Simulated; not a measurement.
# Ta2Te8, PBE: a self-consistent calculation at fixed positions

Program: an electronic-structure code (development build), plane waves with its own PAW datasets. The cell is strained, with displaced atoms. It was generated, and needn't be a real material.

## Input

Lengths are in Å, energies in eV and positions fractional. Keys for the starting density, mixing and convergence are left out.

```yaml
crystal:
  lattice:
    - [6.582556, -0.114476, -0.124948]
    - [-0.114476, 6.546209, -0.111328]
    - [-0.130606, -0.11637, 6.946244]
  atoms:
    - { symbol: Ta, position: [0.973269, 0.014161, 0.230921] }
    - { symbol: Ta, position: [0.040408, 0.96012, 0.747943] }
    - { symbol: Te, position: [0.115202, 0.353347, 0.027544] }
    - { symbol: Te, position: [0.702716, 0.088999, 0.016316] }
    - { symbol: Te, position: [0.853452, 0.678503, 0.990861] }
    - { symbol: Te, position: [0.394104, 0.872938, 0.012575] }
    - { symbol: Te, position: [0.839003, 0.264089, 0.48525] }
    - { symbol: Te, position: [0.36813, 0.152433, 0.540883] }
    - { symbol: Te, position: [0.174709, 0.663573, 0.473274] }
    - { symbol: Te, position: [0.634064, 0.905964, 0.445429] }
kpoints:
  mp_grid: { grid: [3, 3, 3], shift: [0.5, 0.5, 0.5] }
magnetization:
  spin_polarized: false
scf:
  occupations: { method: fermi_dirac }
  lower_state_search: "off"
hamiltonian:
  pseudopotentials: { kind: paw }
  xc: pbe
basis:
  ecutwfc: 420
```

## Result

- Free energy: -75700.3312 eV per cell, -7570.0331 eV per atom (its zero depends on the PAW datasets)
- Energy extrapolated to zero smearing: -75700.2600 eV per cell
- Valence electrons: 154
- k-points at the start of the run: 14
- Spin: not polarised

Electrons near each atom are the smooth valence density's integral over a sphere (radii in Å: Ta 1.40, Te 1.40). The spheres may overlap, only waves up to 11 Å⁻¹ are summed, and the values aren't ionic charges.

| Atom | Electrons |
|---|---|
| Ta 1 | 11.49 |
| Ta 2 | 10.94 |
| Te 3 | 14.11 |
| Te 4 | 14.60 |
| Te 5 | 14.20 |
| Te 6 | 14.26 |
| Te 7 | 14.26 |
| Te 8 | 14.21 |
| Te 9 | 14.06 |
| Te 10 | 14.31 |

Long-wave Fourier components of the smooth valence density, as its integral over the cell times exp(-iG·r), in electrons:

| h k l | d, Å | Re | Im |
|---|---|---|---|
| 0 0 1 | 6.939 | 2.39 | -8.98 |
| 1 0 0 | 6.576 | 20.4 | 5.11 |
| 0 1 0 | 6.540 | 39.8 | 0.21 |
| 1 0 -1 | 4.868 | 0.93 | 8.05 |
| 0 1 -1 | 4.844 | -1.87 | 10.4 |
| 1 -1 0 | 4.723 | -20.3 | 15.8 |
| 1 0 1 | 4.684 | 15.2 | 5.63 |
| 0 1 1 | 4.679 | -1.77 | 7.23 |
| 1 1 0 | 4.556 | -11.3 | 8.13 |
| 1 -1 -1 | 3.909 | -9.37 | -0.48 |
| 1 1 -1 | 3.901 | -15.1 | -7.09 |
| 1 -1 1 | 3.899 | 24.5 | 9.65 |
| 1 1 1 | 3.723 | -10.8 | -6.71 |
| 0 0 2 | 3.470 | 63.4 | -1.33 |

This state isn't known to be the ground state.
